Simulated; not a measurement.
# C4Br2H8, PBE: a self-consistent calculation at fixed positions

Program: an electronic-structure code (development build), plane waves with its own PAW datasets. The system is an isolated atom, molecule or cluster in a periodic box.

## Input

Lengths are in Å, energies in eV and positions fractional. Keys for the starting density, mixing and convergence are left out.

```yaml
crystal:
  lattice:
    - [13.167735, 0.0, 0.0]
    - [0.0, 11.200912, 0.0]
    - [0.0, 0.0, 13.005196]
  atoms:
    - { symbol: C, position: [0.55136759, 0.432290874, 0.376842291] }
    - { symbol: C, position: [0.543279018, 0.528539566, 0.459846799] }
    - { symbol: C, position: [0.433263161, 0.555682751, 0.480054732] }
    - { symbol: C, position: [0.382754222, 0.464147817, 0.545714839] }
    - { symbol: Br, position: [0.69578912, 0.396994225, 0.353852248] }
    - { symbol: H, position: [0.511327952, 0.357628777, 0.397635911] }
    - { symbol: H, position: [0.52513917, 0.465433556, 0.308012903] }
    - { symbol: H, position: [0.573273381, 0.492086686, 0.53282781] }
    - { symbol: H, position: [0.586438439, 0.602907671, 0.44108841] }
    - { symbol: H, position: [0.427562085, 0.642371223, 0.514628233] }
    - { symbol: H, position: [0.396095458, 0.562177083, 0.407766859] }
    - { symbol: Br, position: [0.415317207, 0.489201918, 0.691987097] }
    - { symbol: H, position: [0.411361445, 0.375442188, 0.521445338] }
    - { symbol: H, position: [0.30421088, 0.465787722, 0.536232893] }
kpoints:
  mp_grid: { grid: [1, 1, 1], shift: [0.0, 0.0, 0.0] }
magnetization:
  spin_polarized: false
scf:
  occupations: { method: fermi_dirac }
  lower_state_search: "off"
hamiltonian:
  pseudopotentials: { kind: paw }
  xc: pbe
basis:
  ecutwfc: 420
```

## Result

- Free energy: -6698.6268 eV per cell, -478.4733 eV per atom (its zero depends on the PAW datasets)
- Energy extrapolated to zero smearing: -6698.6268 eV per cell
- Valence electrons: 38
- k-points at the start of the run: 1
- Spin: not polarised

Electrons near each atom are the smooth valence density's integral over a sphere (radii in Å: C 1.06, Br 1.40, H 0.66). The spheres may overlap, only waves up to 11 Å⁻¹ are summed, and the values aren't ionic charges.

| Atom | Electrons |
|---|---|
| C 1 | 4.56 |
| C 2 | 4.75 |
| C 3 | 4.81 |
| C 4 | 4.50 |
| Br 5 | 6.16 |
| H 6 | 0.97 |
| H 7 | 0.96 |
| H 8 | 0.87 |
| H 9 | 0.95 |
| H 10 | 0.90 |
| H 11 | 0.92 |
| Br 12 | 6.15 |
| H 13 | 0.86 |
| H 14 | 0.94 |

Long-wave Fourier components of the smooth valence density, as its integral over the cell times exp(-iG·r), in electrons:

| h k l | d, Å | Re | Im |
|---|---|---|---|
| 1 0 0 | 13.168 | -28.2 | -0.15 |
| 0 0 1 | 13.005 | -27.1 | -3.77 |
| 0 1 0 | 11.201 | -32.8 | -5.07 |
| 1 0 1 | 9.253 | 30.4 | 2.01 |
| 1 0 -1 | 9.253 | 10.8 | -0.42 |
| 1 1 0 | 8.532 | 28.3 | 3.26 |
| 1 -1 0 | 8.532 | 21.2 | -0.89 |
| 0 1 1 | 8.487 | 20.2 | 4.57 |
| 0 1 -1 | 8.487 | 26.7 | 0.25 |
| 1 1 1 | 7.134 | -26.7 | -5.98 |
| 1 1 -1 | 7.134 | -13.3 | 2.14 |
| 1 -1 1 | 7.134 | -25.6 | 2.46 |
| 1 -1 -1 | 7.134 | -6.51 | -3.68 |
| 2 0 0 | 6.584 | 9.96 | 4.59 |

This state isn't known to be the ground state.
